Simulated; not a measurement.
# NbN6, a composed functional: a self-consistent calculation at fixed positions

Program: an electronic-structure code (development build), plane waves with its own PAW datasets. The system is an isolated atom, molecule or cluster in a periodic box.

## Input

Lengths are in Å, energies in eV and positions fractional. Keys for the starting density, mixing and convergence are left out.

```yaml
crystal:
  lattice:
    - [10.550799, 0.0, 0.0]
    - [0.0, 10.381587, 0.0]
    - [0.0, 0.0, 10.58684]
  atoms:
    - { symbol: Nb, position: [0.500698566, 0.504273482, 0.507631817], spin: 1.86 }
    - { symbol: "N", position: [0.353018917, 0.564291058, 0.598125624], spin: 1.86 }
    - { symbol: "N", position: [0.453811012, 0.605173507, 0.351817137], spin: 1.86 }
    - { symbol: "N", position: [0.646981083, 0.436255529, 0.417494979], spin: 1.86 }
    - { symbol: "N", position: [0.536436475, 0.392506193, 0.648182863], spin: 1.86 }
    - { symbol: "N", position: [0.388926361, 0.358772864, 0.441201547], spin: 1.86 }
    - { symbol: "N", position: [0.611846708, 0.641227136, 0.570874451], spin: 1.86 }
kpoints:
  mp_grid: { grid: [1, 1, 1], shift: [0.0, 0.0, 0.0] }
magnetization:
  spin_polarized: true
scf:
  occupations: { method: fermi_dirac }
  lower_state_search: "off"
hamiltonian:
  pseudopotentials: { kind: paw }
  xc:
    exchange: { pbe: { weight: 1.0, kappa: 1.199, mu: 0.1093 } }
    correlation: pbe
basis:
  ecutwfc: 420
```

## Result

- Free energy: -6715.8136 eV per cell, -959.4019 eV per atom (its zero depends on the PAW datasets)
- Valence electrons: 43
- Spin: collinear
- Total spin moment of the cell: about 12.9 μB

Electrons near each atom are the smooth valence density's integral over a sphere (radii in Å: Nb 1.40, N 1.02). The spheres may overlap, only waves up to 11 Å⁻¹ are summed, and the values aren't ionic charges. The spin moments are the program's own, from other spheres that don't overlap.

| Atom | Electrons | Spin moment, μB |
|---|---|---|
| Nb 1 | 12.65 | -0.18 |
| N 2 | 4.38 | 1.58 |
| N 3 | 4.30 | 1.74 |
| N 4 | 4.36 | 1.62 |
| N 5 | 4.39 | 1.55 |
| N 6 | 4.28 | 1.80 |
| N 7 | 4.35 | 1.62 |

Long-wave Fourier components of the smooth valence density, as its integral over the cell times exp(-iG·r), in electrons:

| h k l | d, Å | Re | Im |
|---|---|---|---|
| 0 0 1 | 10.587 | -34.8 | 1.34 |
| 1 0 0 | 10.551 | -34.6 | -0.20 |
| 0 1 0 | 10.382 | -34.6 | 0.27 |
| 1 0 1 | 7.473 | 27.6 | -1.12 |
| 1 0 -1 | 7.473 | 28.3 | 1.08 |
| 0 1 1 | 7.412 | 28.0 | -1.16 |
| 0 1 -1 | 7.412 | 28.5 | 1.01 |
| 1 1 0 | 7.400 | 27.8 | -0.04 |
| 1 -1 0 | 7.400 | 28.3 | 0.34 |
| 1 1 1 | 6.065 | -23.7 | 0.88 |
| 1 1 -1 | 6.065 | -20.3 | -0.59 |
| 1 -1 1 | 6.065 | -23.4 | 1.03 |
| 1 -1 -1 | 6.065 | -24.2 | -1.09 |
| 0 0 2 | 5.293 | 17.2 | -1.82 |

This state isn't known to be the ground state.
